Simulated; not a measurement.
# GdSb, PBE: a self-consistent calculation at fixed positions

Program: an electronic-structure code (development build), plane waves with its own PAW datasets. The cell is a known structure type with other elements put in, then strained and with its atoms displaced. It was generated, and needn't be a real material.

## Input

Lengths are in Å, energies in eV and positions fractional. Keys for the starting density, mixing and convergence are left out.

```yaml
crystal:
  lattice:
    - [0.025271, 3.172104, 3.122872]
    - [3.133043, 0.00773, 3.140413]
    - [3.134883, 3.191486, 0.00589]
  atoms:
    - { symbol: Gd, position: [0.013426, 0.016225, 0.984645] }
    - { symbol: Sb, position: [0.496421, 0.502993, 0.496519] }
kpoints:
  mp_grid: { grid: [5, 5, 5], shift: [0.0, 0.0, 0.0] }
magnetization:
  spin_polarized: false
scf:
  occupations: { method: fermi_dirac }
  lower_state_search: "off"
hamiltonian:
  pseudopotentials: { kind: paw }
  xc: pbe
basis:
  ecutwfc: 420
```

## Result

- Free energy: -15811.8234 eV per cell, -7905.9117 eV per atom (its zero depends on the PAW datasets)
- Energy extrapolated to zero smearing: -15811.3900 eV per cell
- Valence electrons: 33
- k-points at the start of the run: 63
- Spin: not polarised

Electrons near each atom are the smooth valence density's integral over a sphere (radii in Å: Gd 1.40, Sb 1.40). The spheres may overlap, only waves up to 11 Å⁻¹ are summed, and the values aren't ionic charges.

| Atom | Electrons |
|---|---|
| Gd 1 | 15.80 |
| Sb 2 | 13.25 |

Long-wave Fourier components of the smooth valence density, as the integral over the cell of the density times exp(-iG·r), in electrons:

| h k l | d, Å | Re | Im |
|---|---|---|---|
| 1 1 1 | 3.643 | 1.75 | -1.36 |
| 0 0 1 | 3.634 | 1.74 | 0.95 |
| 0 1 0 | 3.632 | 1.73 | -1.04 |
| 1 0 0 | 3.604 | 1.75 | -1.25 |
| 1 0 1 | 3.178 | 20.3 | 0.55 |
| 1 1 0 | 3.129 | 19.9 | -1.97 |
| 0 1 1 | 3.121 | 20.0 | -0.03 |
| 1 1 2 | 2.236 | 14.4 | 0.36 |
| 0 1 -1 | 2.234 | 14.2 | -1.80 |
| 2 1 1 | 2.225 | 14.2 | -1.02 |
| 1 2 1 | 2.218 | 14.1 | -1.42 |
| 1 -1 0 | 2.217 | 14.2 | 0.41 |
| 1 0 -1 | 2.201 | 14.0 | -1.37 |
| 1 0 2 | 1.916 | 0.70 | 0.32 |

This state isn't known to be the ground state. Spin polarisation was switched off, and a magnetic state may lie much lower.
